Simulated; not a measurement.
# Zn8Tl4, r2SCAN: a self-consistent calculation at fixed positions

Program: an electronic-structure code (development build), plane waves with its own PAW datasets. The cell is a known structure type with other elements put in, then strained and with its atoms displaced. It was generated, and needn't be a real material.

## Input

Lengths are in Å, energies in eV and positions fractional. Keys for the starting density, mixing and convergence are left out.

```yaml
crystal:
  lattice:
    - [2.782229, 4.755449, 0.052141]
    - [-2.819199, 4.776794, -0.008937]
    - [0.099706, 0.04072, 9.003206]
  atoms:
    - { symbol: Zn, position: [0.013738, 0.942581, 0.99517] }
    - { symbol: Zn, position: [0.98932, 0.99504, 0.482931] }
    - { symbol: Zn, position: [0.842342, 0.793371, 0.266126] }
    - { symbol: Zn, position: [0.174656, 0.645286, 0.765059] }
    - { symbol: Zn, position: [0.342924, 0.833875, 0.23667] }
    - { symbol: Zn, position: [0.156156, 0.157411, 0.726545] }
    - { symbol: Zn, position: [0.840759, 0.326827, 0.244843] }
    - { symbol: Zn, position: [0.674894, 0.102611, 0.744297] }
    - { symbol: Tl, position: [0.335048, 0.339009, 0.078761] }
    - { symbol: Tl, position: [0.675594, 0.67355, 0.577357] }
    - { symbol: Tl, position: [0.312849, 0.352849, 0.447407] }
    - { symbol: Tl, position: [0.645947, 0.701335, 0.955257] }
kpoints:
  mp_grid: { grid: [4, 4, 2], shift: [0.0, 0.5, 0.0] }
magnetization:
  spin_polarized: false
scf:
  occupations: { method: fermi_dirac }
  lower_state_search: "off"
hamiltonian:
  pseudopotentials: { kind: paw }
  xc: r2scan
basis:
  ecutwfc: 500
```

## Result

- Free energy: -72437.2770 eV per cell, -6036.4397 eV per atom (its zero depends on the PAW datasets)
- Energy extrapolated to zero smearing: -72437.1951 eV per cell
- Valence electrons: 148
- k-points at the start of the run: 16
- Spin: not polarised

Electrons near each atom are the smooth valence density's integral over a sphere (radii in Å: Zn 1.40, Tl 1.40). The spheres may overlap, only waves up to 11 Å⁻¹ are summed, and the values aren't ionic charges.

| Atom | Electrons |
|---|---|
| Zn 1 | 11.17 |
| Zn 2 | 11.18 |
| Zn 3 | 11.22 |
| Zn 4 | 11.16 |
| Zn 5 | 11.16 |
| Zn 6 | 11.11 |
| Zn 7 | 11.15 |
| Zn 8 | 11.13 |
| Tl 9 | 11.31 |
| Tl 10 | 11.31 |
| Tl 11 | 11.30 |
| Tl 12 | 11.34 |

Long-wave Fourier components of the smooth valence density, as its integral over the cell times exp(-iG·r), in electrons:

| h k l | d, Å | Re | Im |
|---|---|---|---|
| 0 0 1 | 9.001 | -0.66 | -1.61 |
| 0 1 0 | 4.845 | 11.7 | 8.91 |
| 1 0 0 | 4.812 | 12.3 | -1.01 |
| 1 1 0 | 4.766 | 4.08 | 4.51 |
| 0 0 2 | 4.501 | -13.1 | -4.23 |
| 0 1 -1 | 4.292 | -3.19 | 1.31 |
| 1 0 1 | 4.286 | 0.49 | -2.64 |
| 0 1 1 | 4.241 | 2.87 | 10.9 |
| 1 1 1 | 4.228 | -5.30 | -1.09 |
| 1 0 -1 | 4.203 | -7.54 | -1.16 |
| 1 1 -1 | 4.196 | 9.63 | 2.76 |
| 1 0 2 | 3.326 | -3.50 | 4.49 |
| 0 1 -2 | 3.321 | 3.14 | 0.74 |
| 1 1 2 | 3.287 | -5.41 | 7.37 |

This state isn't known to be the ground state.
